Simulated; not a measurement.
# Cd4Hg2S4, r2SCAN: a self-consistent calculation at fixed positions

Program: an electronic-structure code (development build), plane waves with its own PAW datasets. The cell is a known structure type with other elements put in, at an estimated volume. It was generated, and needn't be a real material.

## Input

Lengths are in Å, energies in eV and positions fractional. Keys for the starting density, mixing and convergence are left out.

```yaml
crystal:
  lattice:
    - [4.202475, 0.0, 0.0]
    - [0.0, 8.32817, 0.0]
    - [-2.015542, 0.0, 6.543507]
  atoms:
    - { symbol: Cd, position: [0.6297, 0.1511, 0.4081] }
    - { symbol: Cd, position: [0.3703, 0.6511, 0.0919] }
    - { symbol: Cd, position: [0.3703, 0.8489, 0.5919] }
    - { symbol: Cd, position: [0.6297, 0.3489, 0.9081] }
    - { symbol: Hg, position: [0.0, 0.0, 0.0] }
    - { symbol: Hg, position: [0.0, 0.5, 0.5] }
    - { symbol: S, position: [0.2014, 0.3705, 0.2338] }
    - { symbol: S, position: [0.7986, 0.8705, 0.2662] }
    - { symbol: S, position: [0.7986, 0.6295, 0.7662] }
    - { symbol: S, position: [0.2014, 0.1295, 0.7338] }
kpoints:
  mp_grid: { grid: [5, 2, 3], shift: [0.0, 0.5, 0.5] }
magnetization:
  spin_polarized: false
scf:
  occupations: { method: gaussian, width: 0.0944 }
  lower_state_search: "off"
hamiltonian:
  pseudopotentials: { kind: paw }
  xc: r2scan
basis:
  ecutwfc: 500
```

## Result

- Free energy: -64352.2596 eV per cell, -6435.2260 eV per atom (its zero depends on the PAW datasets)
- Energy extrapolated to zero smearing: -64352.2435 eV per cell
- Valence electrons: 144
- k-points at the start of the run: 8
- Spin: not polarised

Electrons near each atom are the smooth valence density's integral over a sphere (radii in Å: Cd 1.40, Hg 1.40, S 1.32). The spheres may overlap, only waves up to 11 Å⁻¹ are summed, and the values aren't ionic charges.

| Atom | Electrons |
|---|---|
| Cd 1 | 18.63 |
| Cd 2 | 18.63 |
| Cd 3 | 18.63 |
| Cd 4 | 18.63 |
| Hg 5 | 18.63 |
| Hg 6 | 18.63 |
| S 7 | 5.28 |
| S 8 | 5.28 |
| S 9 | 5.28 |
| S 10 | 5.28 |

Long-wave Fourier components of the smooth valence density, as its integral over the cell times exp(-iG·r), in electrons:

| h k l | d, Å | Re | Im |
|---|---|---|---|
| 0 1 1 | 5.145 | -1.20 | 0.00 |
| 0 1 -1 | 5.145 | -1.20 | 0.00 |
| 0 2 0 | 4.164 | 9.45 | 0.00 |
| 1 0 0 | 4.016 | -8.31 | 0.00 |
| 1 1 0 | 3.618 | 25.9 | 0.00 |
| 1 -1 0 | 3.618 | -25.9 | 0.00 |
| 1 1 -1 | 3.595 | 25.5 | 0.00 |
| 1 -1 -1 | 3.595 | 25.5 | 0.00 |
| 0 2 1 | 3.513 | -17.3 | 0.00 |
| 0 2 -1 | 3.513 | 17.3 | 0.00 |
| 0 0 2 | 3.272 | 38.1 | 0.00 |
| 0 1 2 | 3.045 | 38.8 | 0.00 |
| 0 1 -2 | 3.045 | -38.8 | 0.00 |
| 1 0 -2 | 3.007 | 44.9 | 0.00 |

This state isn't known to be the ground state.
